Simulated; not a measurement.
# F6NbHf, r2SCAN with spin-orbit coupling: a self-consistent calculation at fixed positions

Program: an electronic-structure code (development build), plane waves with its own PAW datasets. The cell is a known structure type with other elements put in, at an estimated volume. It was generated, and needn't be a real material.

## Input

Lengths are in Å, energies in eV and positions fractional. Keys for the starting density, mixing and convergence are left out.

```yaml
crystal:
  lattice:
    - [0.0, 4.125094, 4.125094]
    - [4.125094, 0.0, 4.125094]
    - [4.125094, 4.125094, 0.0]
  atoms:
    - { symbol: F, position: [0.24491, 0.24491, 0.75509] }
    - { symbol: F, position: [0.75509, 0.75509, 0.24491] }
    - { symbol: F, position: [0.75509, 0.24491, 0.24491] }
    - { symbol: F, position: [0.24491, 0.75509, 0.75509] }
    - { symbol: F, position: [0.24491, 0.75509, 0.24491] }
    - { symbol: F, position: [0.75509, 0.24491, 0.75509] }
    - { symbol: Nb, position: [0.5, 0.5, 0.5] }
    - { symbol: Hf, position: [0.0, 0.0, 0.0] }
kpoints:
  mp_grid: { grid: [4, 4, 4], shift: [0.0, 0.0, 0.0] }
magnetization:
  noncollinear: true
  spin_orbit: true
scf:
  occupations: { method: fermi_dirac }
hamiltonian:
  pseudopotentials: { kind: paw_fr }
  xc: r2scan
basis:
  ecutwfc: 500
```

## Result

- Free energy: -25132.0771 eV per cell, -3141.5096 eV per atom (its zero depends on the PAW datasets)
- Energy extrapolated to zero smearing: -25131.9475 eV per cell
- Valence electrons: 81
- k-points at the start of the run: 8
- Spin: spinor wavefunctions, with every site's spin moment under 0.01 μB

Electrons near each atom are the smooth valence density's integral over a sphere (radii in Å: F 0.96, Nb 1.40, Hf 1.40). The spheres may overlap, only waves up to 11 Å⁻¹ are summed, and the values aren't ionic charges.

| Atom | Electrons |
|---|---|
| F 1 | 6.80 |
| F 2 | 6.80 |
| F 3 | 6.80 |
| F 4 | 6.80 |
| F 5 | 6.80 |
| F 6 | 6.80 |
| Nb 7 | 11.47 |
| Hf 8 | 24.44 |

Long-wave Fourier components of the smooth valence density, as its integral over the cell times exp(-iG·r), in electrons:

| h k l | d, Å | Re | Im |
|---|---|---|---|
| 0 0 1 | 4.763 | 13.0 | 0.00 |
| 0 1 0 | 4.763 | 13.0 | 0.00 |
| 1 0 0 | 4.763 | 13.0 | 0.00 |
| 1 1 1 | 4.763 | 13.0 | 0.00 |
| 0 1 1 | 4.125 | 41.6 | 0.00 |
| 1 0 1 | 4.125 | 41.6 | 0.00 |
| 1 1 0 | 4.125 | 41.6 | 0.00 |
| 0 1 -1 | 2.917 | 12.8 | 0.00 |
| 1 0 -1 | 2.917 | 12.8 | 0.00 |
| 1 1 2 | 2.917 | 12.8 | 0.00 |
| 1 2 1 | 2.917 | 12.8 | 0.00 |
| 1 -1 0 | 2.917 | 12.8 | 0.00 |
| 2 1 1 | 2.917 | 12.8 | 0.00 |
| 0 1 2 | 2.487 | 9.41 | 0.00 |

A later search on this cell and these settings reached a state 172 meV per atom lower, so the state above isn't the ground state.
